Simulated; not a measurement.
# Re2ZnN2, r2SCAN with spin-orbit coupling: a self-consistent calculation at fixed positions

Program: an electronic-structure code (development build), plane waves with its own PAW datasets. The cell is a known structure type with other elements put in, at an estimated volume. It was generated, and needn't be a real material.

## Input

Lengths are in Å, energies in eV and positions fractional. Keys for the starting density, mixing and convergence are left out.

```yaml
crystal:
  lattice:
    - [0.0, 3.426171, 0.0]
    - [3.426171, 0.0, 0.0]
    - [1.713085, 1.713085, -5.386399]
  atoms:
    - { symbol: Re, position: [0.3443, 0.3443, 0.3114] }
    - { symbol: Re, position: [0.6557, 0.6557, 0.6886] }
    - { symbol: Zn, position: [0.0, 0.0, 0.0] }
    - { symbol: "N", position: [0.1411, 0.1411, 0.7178] }
    - { symbol: "N", position: [0.8589, 0.8589, 0.2822] }
kpoints:
  mp_grid: { grid: [6, 6, 4], shift: [0.0, 0.0, 0.0] }
magnetization:
  noncollinear: true
  spin_orbit: true
scf:
  occupations: { method: fermi_dirac, width: 0.011 }
hamiltonian:
  pseudopotentials: { kind: paw_fr }
  xc: r2scan
basis:
  ecutwfc: 500
```

## Result

- Free energy: -25795.0551 eV per cell, -5159.0110 eV per atom (its zero depends on the PAW datasets)
- Energy extrapolated to zero smearing: -25795.0545 eV per cell
- Valence electrons: 52
- k-points at the start of the run: 47
- Spin: spinor wavefunctions, with every site's spin moment under 0.01 μB

Electrons near each atom are the smooth valence density's integral over a sphere (radii in Å: Re 1.40, Zn 1.40, N 1.02). The spheres may overlap, only waves up to 11 Å⁻¹ are summed, and the values aren't ionic charges.

| Atom | Electrons |
|---|---|
| Re 1 | 13.31 |
| Re 2 | 13.31 |
| Zn 3 | 14.03 |
| N 4 | 5.19 |
| N 5 | 5.19 |

Long-wave Fourier components of the smooth valence density, as its integral over the cell times exp(-iG·r), in electrons:

| h k l | d, Å | Re | Im |
|---|---|---|---|
| 0 0 1 | 5.386 | -0.39 | 0.00 |
| 0 1 0 | 3.265 | 3.30 | 0.00 |
| 1 0 0 | 3.265 | 3.30 | 0.00 |
| 0 1 1 | 3.265 | 3.30 | 0.00 |
| 1 0 1 | 3.265 | 3.30 | 0.00 |
| 0 0 2 | 2.693 | -8.03 | 0.00 |
| 0 1 -1 | 2.479 | 15.2 | 0.00 |
| 1 0 -1 | 2.479 | 15.2 | 0.00 |
| 0 1 2 | 2.479 | 15.2 | 0.00 |
| 1 0 2 | 2.479 | 15.2 | 0.00 |
| 1 1 1 | 2.423 | 25.4 | 0.00 |
| 1 -1 0 | 2.423 | 25.4 | 0.00 |
| 1 1 0 | 2.209 | 1.84 | 0.00 |
| 1 1 2 | 2.209 | 1.85 | 0.00 |

A later search on this cell and these settings reached a state 75 meV per atom lower, so the state above isn't the ground state.
